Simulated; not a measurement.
# La2Ni2Mg4, a composed functional: a self-consistent calculation at fixed positions

Program: an electronic-structure code (development build), plane waves with its own PAW datasets. The cell is disordered. It was generated, and needn't be a real material.

## Input

Lengths are in Å, energies in eV and positions fractional. Keys for the starting density, mixing and convergence are left out.

```yaml
crystal:
  lattice:
    - [5.634743, -0.031265, -0.352912]
    - [0.176154, 5.041094, 0.21461]
    - [0.328871, 0.187394, 7.018443]
  atoms:
    - { symbol: La, position: [0.384973, 0.706589, 0.719812] }
    - { symbol: La, position: [0.268386, 0.89918, 0.218309] }
    - { symbol: Ni, position: [0.156274, 0.230582, 0.554552] }
    - { symbol: Ni, position: [0.76512, 0.795869, 0.401157] }
    - { symbol: Mg, position: [0.764971, 0.885112, 0.016993] }
    - { symbol: Mg, position: [0.992383, 0.405009, 0.959617] }
    - { symbol: Mg, position: [0.647015, 0.350512, 0.232756] }
    - { symbol: Mg, position: [0.716953, 0.199962, 0.67947] }
kpoints:
  mp_grid: { grid: [3, 4, 3], shift: [0.5, 0.0, 0.0] }
magnetization:
  spin_polarized: false
scf:
  occupations: { method: fermi_dirac, width: 0.0142 }
  lower_state_search: "off"
hamiltonian:
  pseudopotentials: { kind: paw }
  xc:
    exchange: { pbe: { weight: 1.0, kappa: 0.864, mu: 0.2264 } }
    correlation: lda
basis:
  ecutwfc: 420
```

## Result

- Free energy: -32142.2331 eV per cell, -4017.7791 eV per atom (its zero depends on the PAW datasets)
- Energy extrapolated to zero smearing: -32142.2311 eV per cell
- Valence electrons: 98
- k-points at the start of the run: 19
- Spin: not polarised

Electrons near each atom are the smooth valence density's integral over a sphere (radii in Å: La 1.40, Ni 1.38, Mg 1.40). The spheres may overlap, only waves up to 11 Å⁻¹ are summed, and the values aren't ionic charges.

| Atom | Electrons |
|---|---|
| La 1 | 8.29 |
| La 2 | 8.29 |
| Ni 3 | 17.32 |
| Ni 4 | 17.35 |
| Mg 5 | 9.14 |
| Mg 6 | 9.03 |
| Mg 7 | 8.93 |
| Mg 8 | 9.00 |

Long-wave Fourier components of the smooth valence density, as its integral over the cell times exp(-iG·r), in electrons:

| h k l | d, Å | Re | Im |
|---|---|---|---|
| 0 0 1 | 7.010 | -14.8 | -3.67 |
| 1 0 0 | 5.643 | 6.39 | 14.5 |
| 0 1 0 | 5.034 | 7.50 | -3.37 |
| 1 0 -1 | 4.434 | -11.2 | 1.58 |
| 1 0 1 | 4.358 | 11.7 | 8.36 |
| 0 1 1 | 4.234 | 7.69 | 1.71 |
| 0 1 -1 | 3.958 | -19.7 | 8.96 |
| 1 1 0 | 3.810 | -14.3 | -6.47 |
| 1 -1 0 | 3.706 | 11.1 | 13.3 |
| 0 0 2 | 3.505 | 8.54 | -4.69 |
| 1 1 1 | 3.408 | 12.1 | 7.47 |
| 1 -1 -1 | 3.366 | -5.33 | 7.45 |
| 1 1 -1 | 3.290 | 5.47 | 1.22 |
| 1 -1 1 | 3.193 | -36.8 | -11.3 |

This state isn't known to be the ground state.
